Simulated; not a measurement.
# NbO3K, a composed functional: a self-consistent calculation at fixed positions

Program: an electronic-structure code (development build), plane waves with its own PAW datasets. The cell is strained, with displaced atoms. It was generated, and needn't be a real material.

## Input

Lengths are in Å, energies in eV and positions fractional. Keys for the starting density, mixing and convergence are left out.

```yaml
crystal:
  lattice:
    - [3.905513, 0.011548, -0.030521]
    - [0.011548, 3.97271, -0.040905]
    - [-0.031033, -0.041591, 3.927449]
  atoms:
    - { symbol: Nb, position: [0.46167, 0.471647, 0.520616] }
    - { symbol: O, position: [0.497924, 0.472096, 0.025368] }
    - { symbol: K, position: [0.04347, 0.010789, 0.953642] }
    - { symbol: O, position: [0.551645, 0.030066, 0.558831] }
    - { symbol: O, position: [0.97337, 0.432041, 0.480589] }
kpoints:
  mp_grid: { grid: [5, 5, 5], shift: [0.5, 0.5, 0.0] }
magnetization:
  spin_polarized: false
scf:
  occupations: { method: fermi_dirac, width: 0.0407 }
  lower_state_search: "off"
hamiltonian:
  pseudopotentials: { kind: paw }
  xc: { exchange: rpbe, correlation: vwn5 }
basis:
  ecutwfc: 420
```

## Result

- Free energy: -7902.7959 eV per cell, -1580.5592 eV per atom (its zero depends on the PAW datasets)
- Energy extrapolated to zero smearing: -7902.7959 eV per cell
- Valence electrons: 40
- k-points at the start of the run: 63
- Spin: not polarised

Electrons near each atom are the smooth valence density's integral over a sphere (radii in Å: Nb 1.40, O 0.95, K 1.40). The spheres may overlap, only waves up to 11 Å⁻¹ are summed, and the values aren't ionic charges.

| Atom | Electrons |
|---|---|
| Nb 1 | 12.33 |
| O 2 | 5.85 |
| K 3 | 8.03 |
| O 4 | 5.87 |
| O 5 | 5.85 |

Long-wave Fourier components of the smooth valence density, as the integral over the cell of the density times exp(-iG·r), in electrons:

| h k l | d, Å | Re | Im |
|---|---|---|---|
| 0 1 0 | 3.972 | -6.84 | -6.02 |
| 0 0 1 | 3.926 | -7.18 | 3.28 |
| 1 0 0 | 3.905 | -7.10 | -1.24 |
| 0 1 -1 | 2.822 | 6.13 | -0.68 |
| 1 1 0 | 2.792 | 6.93 | 1.49 |
| 1 0 -1 | 2.791 | 5.42 | -1.05 |
| 1 -1 0 | 2.777 | 6.51 | 0.41 |
| 0 1 1 | 2.764 | 6.37 | 5.87 |
| 1 0 1 | 2.748 | 5.58 | -2.57 |
| 1 1 -1 | 2.304 | 9.35 | -2.35 |
| 1 -1 1 | 2.271 | 9.20 | -2.75 |
| 1 -1 -1 | 2.264 | 9.09 | -3.13 |
| 1 1 1 | 2.248 | 7.79 | -1.86 |
| 0 2 0 | 1.986 | 14.2 | 3.10 |

This state isn't known to be the ground state.
